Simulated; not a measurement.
# CoV, PBE: a self-consistent calculation at fixed positions

Program: an electronic-structure code (development build), plane waves with its own PAW datasets. The cell is a known structure type with other elements put in, at an estimated volume. It was generated, and needn't be a real material.

## Input

Lengths are in Å, energies in eV and positions fractional. Keys for the starting density, mixing and convergence are left out.

```yaml
crystal:
  lattice:
    - [2.933627, 0.0, 0.0]
    - [0.0, 2.933627, 0.0]
    - [0.0, 0.0, 2.933627]
  atoms:
    - { symbol: Co, position: [0.0, 0.0, 0.0] }
    - { symbol: V, position: [0.5, 0.5, 0.5] }
kpoints:
  mp_grid: { grid: [6, 6, 6], shift: [0.5, 0.5, 0.5] }
magnetization:
  spin_polarized: false
scf:
  occupations: { method: fermi_dirac, width: 0.0395 }
  lower_state_search: "off"
hamiltonian:
  pseudopotentials: { kind: paw }
  xc: pbe
basis:
  ecutwfc: 420
```

## Result

- Free energy: -8038.4952 eV per cell, -4019.2476 eV per atom (its zero depends on the PAW datasets)
- Energy extrapolated to zero smearing: -8038.4762 eV per cell
- Valence electrons: 30
- k-points at the start of the run: 10
- Spin: not polarised

Electrons near each atom are the smooth valence density's integral over a sphere (radii in Å: Co 1.39, V 1.40). The spheres may overlap, only waves up to 11 Å⁻¹ are summed, and the values aren't ionic charges.

| Atom | Electrons |
|---|---|
| Co 1 | 16.97 |
| V 2 | 12.49 |

Long-wave Fourier components of the smooth valence density, as its integral over the cell times exp(-iG·r), in electrons:

| h k l | d, Å | Re | Im |
|---|---|---|---|
| 0 0 1 | 2.934 | 4.30 | 0.00 |
| 0 1 0 | 2.934 | 4.30 | 0.00 |
| 1 0 0 | 2.934 | 4.30 | 0.00 |
| 0 1 1 | 2.074 | 15.7 | 0.00 |
| 0 1 -1 | 2.074 | 15.7 | 0.00 |
| 1 0 1 | 2.074 | 15.7 | 0.00 |
| 1 0 -1 | 2.074 | 15.7 | 0.00 |
| 1 1 0 | 2.074 | 15.7 | 0.00 |
| 1 -1 0 | 2.074 | 15.7 | 0.00 |
| 1 1 1 | 1.694 | 3.54 | 0.00 |
| 1 1 -1 | 1.694 | 3.54 | 0.00 |
| 1 -1 1 | 1.694 | 3.54 | 0.00 |
| 1 -1 -1 | 1.694 | 3.54 | 0.00 |
| 0 0 2 | 1.467 | 10.4 | 0.00 |

This state isn't known to be the ground state.
